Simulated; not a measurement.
# Li4Co2Sn2S8Ge4Rh4Lu4, LDA: a self-consistent calculation at fixed positions

Program: an electronic-structure code (development build), plane waves with its own PAW datasets. The cell is a stack of two films. It was generated, and needn't be a real material.

## Input

Lengths are in Å, energies in eV and positions fractional. Keys for the starting density, mixing and convergence are left out.

```yaml
crystal:
  lattice:
    - [7.067693, -0.08615, 0.072615]
    - [-0.080579, 6.738297, -0.018149]
    - [0.113303, -0.030049, 11.412652]
  atoms:
    - { symbol: Li, position: [0.064814, 0.993123, 0.094744] }
    - { symbol: Li, position: [0.563967, 0.501268, 0.486394] }
    - { symbol: Li, position: [0.81303, 0.003878, 0.368976] }
    - { symbol: Li, position: [0.326385, 0.501782, 0.197976] }
    - { symbol: Co, position: [0.826096, 0.499075, 0.193562] }
    - { symbol: Co, position: [0.322624, 0.010949, 0.383859] }
    - { symbol: Sn, position: [0.567632, 0.988196, 0.092168] }
    - { symbol: Sn, position: [0.058738, 0.497438, 0.483761] }
    - { symbol: S, position: [0.825345, 0.131741, 0.190022] }
    - { symbol: S, position: [0.311426, 0.61546, 0.392481] }
    - { symbol: S, position: [0.566725, 0.625426, 0.095091] }
    - { symbol: S, position: [0.100517, 0.118715, 0.468785] }
    - { symbol: S, position: [0.55549, 0.115212, 0.486699] }
    - { symbol: S, position: [0.068025, 0.608758, 0.082724] }
    - { symbol: S, position: [0.309008, 0.105643, 0.198837] }
    - { symbol: S, position: [0.827002, 0.609777, 0.387539] }
    - { symbol: Ge, position: [0.831064, 0.025821, 0.712987] }
    - { symbol: Ge, position: [0.900231, 0.537443, 0.898326] }
    - { symbol: Ge, position: [0.339913, 0.321, 0.710007] }
    - { symbol: Ge, position: [0.407753, 0.806369, 0.894014] }
    - { symbol: Rh, position: [0.460146, 0.971159, 0.723738] }
    - { symbol: Rh, position: [0.281838, 0.495439, 0.892451] }
    - { symbol: Rh, position: [0.982362, 0.345311, 0.712965] }
    - { symbol: Rh, position: [0.763572, 0.856626, 0.896709] }
    - { symbol: Lu, position: [0.112568, 0.709682, 0.717524] }
    - { symbol: Lu, position: [0.619719, 0.196556, 0.898846] }
    - { symbol: Lu, position: [0.640495, 0.61993, 0.714066] }
    - { symbol: Lu, position: [0.14997, 0.141535, 0.900489] }
kpoints:
  mp_grid: { grid: [3, 3, 2], shift: [0.0, 0.5, 0.5] }
magnetization:
  spin_polarized: false
scf:
  occupations: { method: cold, width: 0.183 }
  lower_state_search: "off"
hamiltonian:
  pseudopotentials: { kind: paw }
  xc: lda
basis:
  ecutwfc: 420
```

## Result

- Free energy: -129604.2535 eV per cell, -4628.7233 eV per atom (its zero depends on the PAW datasets)
- Energy extrapolated to zero smearing: -129604.2598 eV per cell
- Valence electrons: 346
- k-points at the start of the run: 9
- Spin: not polarised

Electrons near each atom are the smooth valence density's integral over a sphere (radii in Å: Li 1.40, Co 1.39, Sn 1.40, S 1.32, Ge 1.40, Rh 1.40, Lu 1.40). The spheres may overlap, only waves up to 11 Å⁻¹ are summed, and the values aren't ionic charges.

| Atom | Electrons |
|---|---|
| Li 1 | 3.18 |
| Li 2 | 3.03 |
| Li 3 | 2.96 |
| Li 4 | 3.04 |
| Co 5 | 16.56 |
| Co 6 | 17.09 |
| Sn 7 | 12.69 |
| Sn 8 | 12.77 |
| S 9 | 5.40 |
| S 10 | 5.48 |
| S 11 | 5.31 |
| S 12 | 5.46 |
| S 13 | 5.23 |
| S 14 | 5.29 |
| S 15 | 5.44 |
| S 16 | 5.55 |
| Ge 17 | 13.17 |
| Ge 18 | 13.21 |
| Ge 19 | 13.18 |
| Ge 20 | 13.58 |
| Rh 21 | 16.49 |
| Rh 22 | 16.58 |
| Rh 23 | 16.47 |
| Rh 24 | 16.61 |
| Lu 25 | 23.06 |
| Lu 26 | 23.19 |
| Lu 27 | 22.98 |
| Lu 28 | 23.04 |

Long-wave Fourier components of the smooth valence density, as its integral over the cell times exp(-iG·r), in electrons:

| h k l | d, Å | Re | Im |
|---|---|---|---|
| 0 0 1 | 11.411 | 46.4 | 103 |
| 1 0 0 | 7.065 | -2.17 | -2.28 |
| 0 1 0 | 6.737 | -1.05 | 0.82 |
| 1 0 1 | 6.062 | -8.39 | 19.0 |
| 1 0 -1 | 5.954 | -18.3 | 18.9 |
| 0 1 -1 | 5.814 | 17.6 | -0.91 |
| 0 1 1 | 5.789 | 4.21 | -10.2 |
| 0 0 2 | 5.705 | -47.2 | 46.8 |
| 1 -1 0 | 4.935 | -30.9 | -2.75 |
| 1 1 0 | 4.818 | -53.2 | -12.1 |
| 1 -1 1 | 4.559 | -23.0 | 20.7 |
| 1 -1 -1 | 4.501 | 27.7 | 2.50 |
| 1 0 2 | 4.483 | 22.6 | -19.5 |
| 1 1 1 | 4.455 | -23.3 | 5.11 |

This state isn't known to be the ground state.
